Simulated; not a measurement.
# Pd2Li4O4, r2SCAN: a self-consistent calculation at fixed positions

Program: an electronic-structure code (development build), plane waves with its own PAW datasets. The cell is a slab in vacuum. It was generated, and needn't be a real material.

## Input

Lengths are in Å, energies in eV and positions fractional. Keys for the starting density, mixing and convergence are left out.

```yaml
crystal:
  lattice:
    - [3.053899, 0.0, 0.0]
    - [-0.004987, 3.548184, 0.0]
    - [0.0, 0.0, 25.11921138]
  atoms:
    - { symbol: Pd, position: [0.948068, 0.068536, 0.33838642] }
    - { symbol: Pd, position: [0.446897, 0.602888, 0.53139077] }
    - { symbol: Li, position: [0.416489, 0.590065, 0.42852134] }
    - { symbol: Li, position: [0.935762, 0.130288, 0.61604719] }
    - { symbol: Li, position: [0.956239, 0.118841, 0.43927215] }
    - { symbol: Li, position: [0.452571, 0.628615, 0.61460757] }
    - { symbol: O, position: [0.96175, 0.591807, 0.47226132] }
    - { symbol: O, position: [0.467366, 0.07754, 0.66161358] }
    - { symbol: O, position: [0.425685, 0.075008, 0.39339194] }
    - { symbol: O, position: [0.940703, 0.65345, 0.57894463] }
kpoints:
  mp_grid: { grid: [6, 5, 1], shift: [0.0, 0.5, 0.0] }
magnetization:
  spin_polarized: false
scf:
  occupations: { method: gaussian, width: 0.1748 }
  lower_state_search: "off"
hamiltonian:
  pseudopotentials: { kind: paw }
  xc: r2scan
efield:
  axis: 3
  dipole_correction: true
  amplitude: 0.13
basis:
  ecutwfc: 500
```

## Result

- Free energy: -17064.4020 eV per cell, -1706.4402 eV per atom (its zero depends on the PAW datasets)
- Energy extrapolated to zero smearing: -17064.3453 eV per cell
- Valence electrons: 72
- k-points at the start of the run: 16
- Spin: not polarised

Electrons near each atom are the smooth valence density's integral over a sphere (radii in Å: Pd 1.40, Li 1.40, O 0.95). The spheres may overlap, only waves up to 11 Å⁻¹ are summed, and the values aren't ionic charges.

| Atom | Electrons |
|---|---|
| Pd 1 | 17.18 |
| Pd 2 | 17.68 |
| Li 3 | 4.17 |
| Li 4 | 3.85 |
| Li 5 | 4.07 |
| Li 6 | 4.77 |
| O 7 | 5.72 |
| O 8 | 5.40 |
| O 9 | 5.70 |
| O 10 | 5.82 |

Long-wave Fourier components of the smooth valence density, as its integral over the cell times exp(-iG·r), in electrons:

| h k l | d, Å | Re | Im |
|---|---|---|---|
| 0 0 1 | 25.119 | -55.8 | -6.94 |
| 0 0 2 | 12.560 | 20.4 | 5.07 |
| 0 0 3 | 8.373 | 6.94 | 5.17 |
| 0 0 4 | 6.280 | -10.2 | -14.8 |
| 0 0 5 | 5.024 | -3.13 | 15.7 |
| 0 0 6 | 4.186 | 13.4 | -8.40 |
| 0 0 7 | 3.588 | -9.12 | 0.56 |
| 0 1 0 | 3.548 | 2.98 | 4.28 |
| 0 1 1 | 3.513 | -2.12 | -19.0 |
| 0 1 -1 | 3.513 | 11.8 | 3.68 |
| 0 1 2 | 3.414 | -10.3 | 29.3 |
| 0 1 -2 | 3.414 | -30.8 | -0.94 |
| 0 1 3 | 3.267 | 19.5 | -26.9 |
| 0 1 -3 | 3.267 | 37.6 | -6.22 |

This state isn't known to be the ground state.
